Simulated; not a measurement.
# O6Se2, r2SCAN: a self-consistent calculation at fixed positions

Program: an electronic-structure code (development build), plane waves with its own PAW datasets. The cell is a known structure type with other elements put in, at an estimated volume. It was generated, and needn't be a real material.

## Input

Lengths are in Å, energies in eV and positions fractional. Keys for the starting density, mixing and convergence are left out.

```yaml
crystal:
  lattice:
    - [2.19448, -4.094395, 0.0]
    - [0.0, 2.63528, -3.825585]
    - [2.722368, 4.094395, 0.0]
  atoms:
    - { symbol: O, position: [0.892, 0.75, 0.75] }
    - { symbol: O, position: [0.25, 0.392, 0.75] }
    - { symbol: O, position: [0.608, 0.108, 0.75] }
    - { symbol: O, position: [0.108, 0.25, 0.25] }
    - { symbol: O, position: [0.75, 0.608, 0.25] }
    - { symbol: O, position: [0.392, 0.892, 0.25] }
    - { symbol: Se, position: [0.0, 0.0, 0.0] }
    - { symbol: Se, position: [0.5, 0.5, 0.5] }
kpoints:
  mp_grid: { grid: [5, 5, 5], shift: [0.0, 0.0, 0.5] }
magnetization:
  spin_polarized: false
scf:
  occupations: { method: fermi_dirac }
  lower_state_search: "off"
hamiltonian:
  pseudopotentials: { kind: paw }
  xc: r2scan
basis:
  ecutwfc: 500
```

## Result

- Free energy: -14353.6217 eV per cell, -1794.2027 eV per atom (its zero depends on the PAW datasets)
- Energy extrapolated to zero smearing: -14353.6215 eV per cell
- Valence electrons: 68
- k-points at the start of the run: 19
- Spin: not polarised

Electrons near each atom are the smooth valence density's integral over a sphere (radii in Å: O 0.95, Se 1.40). The spheres may overlap, only waves up to 11 Å⁻¹ are summed, and the values aren't ionic charges.

| Atom | Electrons |
|---|---|
| O 1 | 5.78 |
| O 2 | 5.78 |
| O 3 | 5.78 |
| O 4 | 5.78 |
| O 5 | 5.78 |
| O 6 | 5.78 |
| Se 7 | 17.10 |
| Se 8 | 17.10 |

Long-wave Fourier components of the smooth valence density, as the integral over the cell of the density times exp(-iG·r), in electrons:

| h k l | d, Å | Re | Im |
|---|---|---|---|
| 0 1 1 | 3.372 | 24.6 | 0.00 |
| 1 0 -1 | 3.372 | 24.6 | 0.00 |
| 1 -1 0 | 3.372 | 24.6 | 0.00 |
| 0 1 -1 | 2.451 | 16.3 | 0.00 |
| 1 0 1 | 2.451 | 16.3 | 0.00 |
| 1 -1 -2 | 2.451 | 16.3 | 0.00 |
| 1 1 0 | 2.323 | 7.11 | 0.00 |
| 1 -2 -1 | 2.323 | 7.11 | 0.00 |
| 2 -1 -1 | 2.323 | 7.11 | 0.00 |
| 0 0 2 | 2.061 | -2.81 | 0.00 |
| 1 1 -1 | 2.023 | 15.6 | 0.00 |
| 1 1 1 | 2.023 | -15.6 | 0.00 |
| 1 -2 0 | 2.023 | -15.6 | 0.00 |
| 1 -2 -2 | 2.023 | 15.6 | 0.00 |

This state isn't known to be the ground state.
